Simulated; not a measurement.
# Mn2O12Mo2Ba4, PBE +U: a self-consistent calculation at fixed positions

Program: an electronic-structure code (development build), plane waves with its own PAW datasets. The cell matches entry 1533568 of the Crystallography Open Database, at 1.015 times its volume per atom.

## Input

Lengths are in Å, energies in eV and positions fractional. Keys for the starting density, mixing and convergence are left out.

```yaml
crystal:
  lattice:
    - [0.0, 4.10460852, 4.10460852]
    - [8.20921704, 0.0, 8.20921704]
    - [4.10460852, 4.10460852, 0.0]
  atoms:
    - { symbol: Mn, position: [0.0, 0.0, 0.0] }
    - { symbol: Mn, position: [0.0, 0.5, 0.0] }
    - { symbol: O, position: [0.7357, 0.13215, 0.2643] }
    - { symbol: O, position: [0.7357, 0.63215, 0.2643] }
    - { symbol: O, position: [0.2643, 0.36785, 0.2643] }
    - { symbol: O, position: [0.2643, 0.86785, 0.2643] }
    - { symbol: O, position: [0.2643, 0.36785, 0.7357] }
    - { symbol: O, position: [0.2643, 0.86785, 0.7357] }
    - { symbol: O, position: [0.7357, 0.13215, 0.7357] }
    - { symbol: O, position: [0.7357, 0.63215, 0.7357] }
    - { symbol: O, position: [0.2643, 0.13215, 0.7357] }
    - { symbol: O, position: [0.2643, 0.63215, 0.7357] }
    - { symbol: O, position: [0.7357, 0.36785, 0.2643] }
    - { symbol: O, position: [0.7357, 0.86785, 0.2643] }
    - { symbol: Mo, position: [0.5, 0.25, 0.5] }
    - { symbol: Mo, position: [0.5, 0.75, 0.5] }
    - { symbol: Ba, position: [0.25, 0.125, 0.25] }
    - { symbol: Ba, position: [0.25, 0.625, 0.25] }
    - { symbol: Ba, position: [0.75, 0.375, 0.75] }
    - { symbol: Ba, position: [0.75, 0.875, 0.75] }
kpoints:
  mp_grid: { grid: [4, 2, 4], shift: [0.0, 0.0, 0.0] }
magnetization:
  spin_polarized: true
scf:
  occupations: { method: fermi_dirac }
hamiltonian:
  pseudopotentials: { kind: paw }
  xc: pbe
  hubbard:
    projectors: all-electron-ortho-atomic
    sites:
      - { species: Mn, l: d, u_eff: 6.58 }
      - { species: Mo, l: d, u_eff: 1.85 }
total_charge: 1
basis:
  ecutwfc: 420
```

## Result

- Free energy: -48338.2233 eV per cell, -2416.9112 eV per atom (its zero depends on the PAW datasets)
- Energy extrapolated to zero smearing: -48338.1581 eV per cell
- Valence electrons: 169
- k-points at the start of the run: 8
- Spin: collinear
- Total spin moment of the cell: about 9.1 μB

Electrons near each atom are the smooth valence density's integral over a sphere (radii in Å: Mn 1.40, O 0.95, Mo 1.40, Ba 1.40). The spheres may overlap, only waves up to 11 Å⁻¹ are summed, and the values aren't ionic charges. The spin moments are the program's own, from other spheres that don't overlap.

| Atom | Electrons | Spin moment, μB |
|---|---|---|
| Mn 1 | 14.09 | 4.16 |
| Mn 2 | 14.09 | 4.16 |
| O 3 | 5.68 | -0.04 |
| O 4 | 5.68 | -0.04 |
| O 5 | 5.68 | -0.04 |
| O 6 | 5.68 | -0.04 |
| O 7 | 5.68 | -0.04 |
| O 8 | 5.68 | -0.04 |
| O 9 | 5.68 | -0.04 |
| O 10 | 5.68 | -0.04 |
| O 11 | 5.68 | -0.04 |
| O 12 | 5.68 | -0.04 |
| O 13 | 5.68 | -0.04 |
| O 14 | 5.68 | -0.04 |
| Mo 15 | 13.56 | 0.05 |
| Mo 16 | 13.56 | 0.05 |
| Ba 17 | 7.36 | 0.00 |
| Ba 18 | 7.36 | 0.00 |
| Ba 19 | 7.36 | 0.00 |
| Ba 20 | 7.36 | 0.00 |

Long-wave Fourier components of the smooth valence density, as its integral over the cell times exp(-iG·r), in electrons:

| h k l | d, Å | Re | Im |
|---|---|---|---|
| 0 0 1 | 4.740 | -1.76 | 0.00 |
| 0 2 0 | 4.740 | -1.75 | 0.00 |
| 1 0 0 | 4.740 | -1.76 | 0.00 |
| 1 2 1 | 4.740 | -1.76 | 0.00 |
| 0 2 1 | 4.105 | 42.6 | 0.00 |
| 1 0 1 | 4.105 | 42.6 | 0.00 |
| 1 2 0 | 4.105 | 42.6 | 0.00 |
| 0 2 -1 | 2.902 | 30.3 | 0.00 |
| 1 0 -1 | 2.902 | 30.3 | 0.00 |
| 1 2 2 | 2.902 | 30.3 | 0.00 |
| 1 4 1 | 2.902 | 30.3 | 0.00 |
| 1 -2 0 | 2.902 | 30.3 | 0.00 |
| 2 2 1 | 2.902 | 30.3 | 0.00 |
| 0 2 2 | 2.475 | 7.60 | 0.00 |

This state isn't known to be the ground state.
